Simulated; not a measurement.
# Pd4Pt4In2, PBE: a self-consistent calculation at fixed positions

Program: an electronic-structure code (development build), plane waves with its own PAW datasets. The cell is disordered. It was generated, and needn't be a real material.

## Input

Lengths are in Å, energies in eV and positions fractional. Keys for the starting density, mixing and convergence are left out.

```yaml
crystal:
  lattice:
    - [4.586974, -0.760782, -0.239302]
    - [0.023236, 7.098688, -0.568952]
    - [0.245703, 0.410299, 5.592932]
  atoms:
    - { symbol: Pd, position: [0.432033, 0.629722, 0.464763] }
    - { symbol: Pd, position: [0.63448, 0.178011, 0.279437] }
    - { symbol: Pd, position: [0.214302, 0.83758, 0.793611] }
    - { symbol: Pd, position: [0.050301, 0.503853, 0.110746] }
    - { symbol: Pt, position: [0.737141, 0.947414, 0.626296] }
    - { symbol: Pt, position: [0.636365, 0.717732, 0.041745] }
    - { symbol: Pt, position: [0.5509, 0.363492, 0.886349] }
    - { symbol: Pt, position: [0.908252, 0.507069, 0.569835] }
    - { symbol: In, position: [0.182951, 0.211835, 0.540745] }
    - { symbol: In, position: [0.109179, 0.131749, 0.056371] }
kpoints:
  mp_grid: { grid: [4, 3, 3], shift: [0.0, 0.0, 0.0] }
magnetization:
  spin_polarized: false
scf:
  occupations: { method: fermi_dirac }
  lower_state_search: "off"
hamiltonian:
  pseudopotentials: { kind: paw }
  xc: pbe
basis:
  ecutwfc: 420
```

## Result

- Free energy: -89177.4628 eV per cell, -8917.7463 eV per atom (its zero depends on the PAW datasets)
- Energy extrapolated to zero smearing: -89177.3053 eV per cell
- Valence electrons: 170
- k-points at the start of the run: 19
- Spin: not polarised

Electrons near each atom are the smooth valence density's integral over a sphere (radii in Å: Pd 1.40, Pt 1.40, In 1.40). The spheres may overlap, only waves up to 11 Å⁻¹ are summed, and the values aren't ionic charges.

| Atom | Electrons |
|---|---|
| Pd 1 | 17.39 |
| Pd 2 | 17.41 |
| Pd 3 | 17.35 |
| Pd 4 | 17.30 |
| Pt 5 | 16.96 |
| Pt 6 | 16.84 |
| Pt 7 | 17.06 |
| Pt 8 | 17.03 |
| In 9 | 11.70 |
| In 10 | 11.65 |

Long-wave Fourier components of the smooth valence density, as its integral over the cell times exp(-iG·r), in electrons:

| h k l | d, Å | Re | Im |
|---|---|---|---|
| 0 1 0 | 7.035 | -16.2 | 1.62 |
| 0 0 1 | 5.612 | -0.46 | 8.75 |
| 1 0 0 | 4.598 | -6.28 | 8.00 |
| 0 1 -1 | 4.408 | 12.3 | -9.46 |
| 0 1 1 | 4.366 | -18.1 | 8.72 |
| 1 -1 0 | 4.157 | -4.73 | 6.13 |
| 1 1 0 | 3.601 | -1.72 | -4.88 |
| 1 0 -1 | 3.595 | -5.66 | -6.16 |
| 1 0 1 | 3.520 | 7.13 | -0.79 |
| 0 2 0 | 3.517 | -1.08 | -10.7 |
| 1 -1 -1 | 3.362 | -6.93 | -23.1 |
| 1 -1 1 | 3.319 | 19.9 | -7.76 |
| 1 1 -1 | 3.061 | -2.02 | -14.6 |
| 1 -2 0 | 3.031 | 30.8 | 6.85 |

This state isn't known to be the ground state.
